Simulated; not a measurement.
# O2Cl2Ti2, a composed functional: a self-consistent calculation at fixed positions

Program: an electronic-structure code (development build), plane waves with its own PAW datasets. The cell is strained, with displaced atoms. It was generated, and needn't be a real material.

## Input

Lengths are in Å, energies in eV and positions fractional. Keys for the starting density, mixing and convergence are left out.

```yaml
crystal:
  lattice:
    - [3.810202, 0.074163, -0.020239]
    - [0.065838, 3.38249, -0.159511]
    - [-0.043006, -0.381811, 7.866394]
  atoms:
    - { symbol: O, position: [0.789528, 0.740652, 0.947434] }
    - { symbol: O, position: [0.234652, 0.251391, 0.054168] }
    - { symbol: Cl, position: [0.247146, 0.22439, 0.659422] }
    - { symbol: Cl, position: [0.752928, 0.736107, 0.32863] }
    - { symbol: Ti, position: [0.262436, 0.769002, 0.878678], spin: 1.0 }
    - { symbol: Ti, position: [0.726838, 0.25485, 0.116035], spin: 1.0 }
kpoints:
  mp_grid: { grid: [5, 5, 3], shift: [0, 0, 0] }
magnetization:
  spin_polarized: true
scf:
  occupations: { method: cold, width: 0.2378 }
hamiltonian:
  pseudopotentials: { kind: paw }
  xc:
    exchange: hjs_pbesol
    correlation: pbesol
    exx: { coeff: 0.233, omega: 0.263 }
basis:
  ecutwfc: 420
```

## Result

- Free energy: -8228.3786 eV per cell, -1371.3964 eV per atom (its zero depends on the PAW datasets)
- Energy extrapolated to zero smearing: -8228.3786 eV per cell
- Valence electrons: 50
- k-points at the start of the run: 38
- Spin: collinear
- Total spin moment of the cell: about 2.0 μB

Electrons near each atom are the smooth valence density's integral over a sphere (radii in Å: O 0.95, Cl 1.28, Ti 1.40). The spheres may overlap, only waves up to 11 Å⁻¹ are summed, and the values aren't ionic charges. The spin moments are the program's own, from other spheres that don't overlap.

| Atom | Electrons | Spin moment, μB |
|---|---|---|
| O 1 | 5.80 | -0.01 |
| O 2 | 5.81 | 0.00 |
| Cl 3 | 6.28 | 0.01 |
| Cl 4 | 6.32 | 0.01 |
| Ti 5 | 11.31 | 0.67 |
| Ti 6 | 11.40 | 0.67 |

Long-wave Fourier components of the smooth valence density, as its integral over the cell times exp(-iG·r), in electrons:

| h k l | d, Å | Re | Im |
|---|---|---|---|
| 0 0 1 | 7.840 | 20.4 | -0.04 |
| 0 0 2 | 3.920 | 4.80 | -0.40 |
| 1 0 0 | 3.808 | 0.03 | -0.18 |
| 1 0 -1 | 3.436 | -14.5 | -0.29 |
| 1 0 1 | 3.414 | 14.9 | 0.89 |
| 0 1 0 | 3.369 | 0.63 | -0.04 |
| 0 1 -1 | 3.208 | 6.66 | -1.52 |
| 0 1 1 | 2.994 | -6.53 | 1.45 |
| 1 0 -2 | 2.742 | -1.98 | -0.83 |
| 1 0 2 | 2.720 | 3.85 | 0.85 |
| 0 1 -2 | 2.684 | 23.0 | -0.99 |
| 0 0 3 | 2.613 | 2.08 | 0.18 |
| 1 1 0 | 2.572 | -0.80 | -0.79 |
| 1 1 -1 | 2.503 | 3.01 | 0.07 |

This state isn't known to be the ground state.
